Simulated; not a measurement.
# Ti4O8, r2SCAN: a self-consistent calculation at fixed positions

Program: an electronic-structure code (development build), plane waves with its own PAW datasets. The cell is a slab in vacuum. It was generated, and needn't be a real material.

## Input

Lengths are in Å, energies in eV and positions fractional. Keys for the starting density, mixing and convergence are left out.

```yaml
crystal:
  lattice:
    - [5.391402, 0.0, 0.0]
    - [1.21306, -3.545663, 0.0]
    - [0.0, 0.0, 22.81641102]
  atoms:
    - { symbol: Ti, position: [0.199716, 0.873738, 0.44035198] }
    - { symbol: Ti, position: [0.503705, 0.758327, 0.59869808] }
    - { symbol: Ti, position: [0.636103, 0.197045, 0.39697696] }
    - { symbol: Ti, position: [0.921562, 0.045579, 0.55722652] }
    - { symbol: O, position: [0.822686, 0.073719, 0.46870207] }
    - { symbol: O, position: [0.145279, 0.900658, 0.62746113] }
    - { symbol: O, position: [0.262305, 0.392477, 0.43147897] }
    - { symbol: O, position: [0.56166, 0.281749, 0.58796309] }
    - { symbol: O, position: [0.971554, 0.999951, 0.37253887] }
    - { symbol: O, position: [0.255018, 0.841332, 0.51688322] }
    - { symbol: O, position: [0.540342, 0.756012, 0.41045699] }
    - { symbol: O, position: [0.879245, 0.536114, 0.5623267] }
kpoints:
  mp_grid: { grid: [4, 5, 1], shift: [0.5, 0.0, 0.0] }
magnetization:
  spin_polarized: false
scf:
  occupations: { method: fermi_dirac, width: 0.0989 }
  lower_state_search: "off"
hamiltonian:
  pseudopotentials: { kind: paw }
  xc: r2scan
efield:
  axis: 3
  dipole_correction: true
  amplitude: -0.27
basis:
  ecutwfc: 500
```

## Result

- Free energy: -14579.4585 eV per cell, -1214.9549 eV per atom (its zero depends on the PAW datasets)
- Energy extrapolated to zero smearing: -14579.4527 eV per cell
- Valence electrons: 96
- k-points at the start of the run: 10
- Spin: not polarised

Electrons near each atom are the smooth valence density's integral over a sphere (radii in Å: Ti 1.40, O 0.95). The spheres may overlap, only waves up to 11 Å⁻¹ are summed, and the values aren't ionic charges.

| Atom | Electrons |
|---|---|
| Ti 1 | 12.78 |
| Ti 2 | 11.61 |
| Ti 3 | 11.87 |
| Ti 4 | 12.06 |
| O 5 | 5.74 |
| O 6 | 5.64 |
| O 7 | 5.85 |
| O 8 | 5.85 |
| O 9 | 5.72 |
| O 10 | 5.79 |
| O 11 | 5.83 |
| O 12 | 5.81 |

Long-wave Fourier components of the smooth valence density, as its integral over the cell times exp(-iG·r), in electrons:

| h k l | d, Å | Re | Im |
|---|---|---|---|
| 0 0 1 | 22.816 | -82.5 | -1.23 |
| 0 0 2 | 11.408 | 47.9 | 1.88 |
| 0 0 3 | 7.606 | -7.29 | -1.69 |
| 0 0 4 | 5.704 | -24.1 | 0.81 |
| 1 0 0 | 5.101 | 0.27 | 0.41 |
| 1 0 1 | 4.978 | -0.20 | -0.03 |
| 1 0 -1 | 4.978 | -1.66 | -0.01 |
| 1 0 2 | 4.657 | 4.40 | -2.03 |
| 1 0 -2 | 4.657 | 1.87 | -0.28 |
| 0 0 5 | 4.563 | 37.5 | 0.26 |
| 1 0 3 | 4.237 | -13.5 | 5.79 |
| 1 0 -3 | 4.237 | -0.47 | 0.14 |
| 0 0 6 | 3.803 | -34.0 | -0.99 |
| 1 0 4 | 3.802 | 24.1 | -9.99 |

This state isn't known to be the ground state.
